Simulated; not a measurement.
# O4Ag2Ga2, r2SCAN: a self-consistent calculation at fixed positions

Program: an electronic-structure code (development build), plane waves with its own PAW datasets. The cell is strained, with displaced atoms. It was generated, and needn't be a real material.

## Input

Lengths are in Å, energies in eV and positions fractional. Keys for the starting density, mixing and convergence are left out.

```yaml
crystal:
  lattice:
    - [3.088053, 0.024925, 0.025144]
    - [-1.522441, 2.635368, -0.043323]
    - [0.102624, -0.144926, 12.325329]
  atoms:
    - { symbol: O, position: [0.328552, 0.655313, 0.074934] }
    - { symbol: O, position: [0.778247, 0.387518, 0.608223] }
    - { symbol: O, position: [0.287784, 0.555225, 0.400491] }
    - { symbol: O, position: [0.613898, 0.278742, 0.900427] }
    - { symbol: Ag, position: [0.373499, 0.701237, 0.255084] }
    - { symbol: Ag, position: [0.682976, 0.215216, 0.766346] }
    - { symbol: Ga, position: [0.035796, 0.065119, 0.001378] }
    - { symbol: Ga, position: [0.013973, 0.087875, 0.504725] }
kpoints:
  mp_grid: { grid: [7, 7, 2], shift: [0.5, 0.0, 0.0] }
magnetization:
  spin_polarized: false
scf:
  occupations: { method: cold, width: 0.2057 }
  lower_state_search: "off"
hamiltonian:
  pseudopotentials: { kind: paw }
  xc: r2scan
basis:
  ecutwfc: 500
```

## Result

- Free energy: -25058.9841 eV per cell, -3132.3730 eV per atom (its zero depends on the PAW datasets)
- Energy extrapolated to zero smearing: -25058.9850 eV per cell
- Valence electrons: 88
- k-points at the start of the run: 50
- Spin: not polarised

Electrons near each atom are the smooth valence density's integral over a sphere (radii in Å: O 0.95, Ag 1.40, Ga 1.40). The spheres may overlap, only waves up to 11 Å⁻¹ are summed, and the values aren't ionic charges.

| Atom | Electrons |
|---|---|
| O 1 | 5.77 |
| O 2 | 5.66 |
| O 3 | 5.78 |
| O 4 | 5.93 |
| Ag 5 | 18.36 |
| Ag 6 | 18.97 |
| Ga 7 | 12.68 |
| Ga 8 | 12.49 |

Long-wave Fourier components of the smooth valence density, as the integral over the cell of the density times exp(-iG·r), in electrons:

| h k l | d, Å | Re | Im |
|---|---|---|---|
| 0 0 1 | 12.322 | 1.98 | 1.25 |
| 0 0 2 | 6.161 | -2.54 | 4.32 |
| 0 0 3 | 4.107 | 0.10 | 0.81 |
| 0 0 4 | 3.080 | 29.9 | -8.93 |
| 1 0 0 | 2.686 | -1.48 | -1.29 |
| 1 -1 0 | 2.648 | -8.36 | 14.7 |
| 0 1 0 | 2.647 | 3.79 | -9.85 |
| 1 0 1 | 2.626 | -30.7 | 2.83 |
| 1 0 -1 | 2.623 | 21.9 | -4.33 |
| 1 -1 1 | 2.603 | 18.9 | -11.2 |
| 0 1 -1 | 2.601 | -24.1 | -6.59 |
| 0 1 1 | 2.575 | 31.4 | 7.10 |
| 1 -1 -1 | 2.575 | -20.2 | 3.88 |
| 1 0 2 | 2.465 | 25.9 | -10.8 |

This state isn't known to be the ground state.
